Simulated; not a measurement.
# Cr6Rh2, r2SCAN: a self-consistent calculation at fixed positions

Program: an electronic-structure code (development build), plane waves with its own PAW datasets. The cell is a known structure type with other elements put in, then strained and with its atoms displaced. It was generated, and needn't be a real material.

## Input

Lengths are in Å, energies in eV and positions fractional. Keys for the starting density, mixing and convergence are left out.

```yaml
crystal:
  lattice:
    - [4.669706, -0.073767, -0.00806]
    - [-0.073767, 4.690073, 0.008848]
    - [-0.00806, 0.008848, 4.679409]
  atoms:
    - { symbol: Cr, position: [0.246844, 0.986643, 0.512041] }
    - { symbol: Cr, position: [0.51157, 0.738897, 0.01441] }
    - { symbol: Cr, position: [0.738833, 0.003613, 0.492761] }
    - { symbol: Cr, position: [0.496634, 0.235822, 0.995261] }
    - { symbol: Cr, position: [0.999085, 0.497361, 0.750048] }
    - { symbol: Cr, position: [0.007433, 0.515207, 0.241771] }
    - { symbol: Rh, position: [0.001711, 0.996693, 0.991196] }
    - { symbol: Rh, position: [0.502264, 0.502349, 0.511977] }
kpoints:
  mp_grid: { grid: [4, 4, 4], shift: [0.5, 0.0, 0.0] }
magnetization:
  spin_polarized: false
scf:
  occupations: { method: fermi_dirac }
  lower_state_search: "off"
hamiltonian:
  pseudopotentials: { kind: paw }
  xc: r2scan
basis:
  ecutwfc: 500
```

## Result

- Free energy: -33124.2716 eV per cell, -4140.5339 eV per atom (its zero depends on the PAW datasets)
- Energy extrapolated to zero smearing: -33124.0618 eV per cell
- Valence electrons: 118
- k-points at the start of the run: 32
- Spin: not polarised

Electrons near each atom are the smooth valence density's integral over a sphere (radii in Å: Cr 1.40, Rh 1.40). The spheres may overlap, only waves up to 11 Å⁻¹ are summed, and the values aren't ionic charges.

| Atom | Electrons |
|---|---|
| Cr 1 | 13.74 |
| Cr 2 | 13.76 |
| Cr 3 | 13.73 |
| Cr 4 | 13.72 |
| Cr 5 | 13.75 |
| Cr 6 | 13.71 |
| Rh 7 | 16.65 |
| Rh 8 | 16.64 |

Long-wave Fourier components of the smooth valence density, as its integral over the cell times exp(-iG·r), in electrons:

| h k l | d, Å | Re | Im |
|---|---|---|---|
| 0 1 0 | 4.688 | 0.23 | 2.16 |
| 0 0 1 | 4.679 | 0.62 | 1.47 |
| 1 0 0 | 4.668 | -0.57 | 0.15 |
| 1 -1 0 | 3.361 | 2.33 | -0.85 |
| 0 1 1 | 3.318 | 5.03 | -0.41 |
| 1 0 -1 | 3.310 | 3.41 | -0.24 |
| 0 1 -1 | 3.306 | 0.57 | -0.62 |
| 1 0 1 | 3.299 | 4.89 | 0.66 |
| 1 1 0 | 3.257 | 2.55 | 0.96 |
| 1 -1 -1 | 2.737 | -0.03 | -1.56 |
| 1 -1 1 | 2.723 | 3.16 | 0.69 |
| 1 1 1 | 2.674 | -0.45 | 1.58 |
| 1 1 -1 | 2.673 | -3.32 | -0.86 |
| 0 2 0 | 2.344 | 32.0 | -2.60 |

This state isn't known to be the ground state.
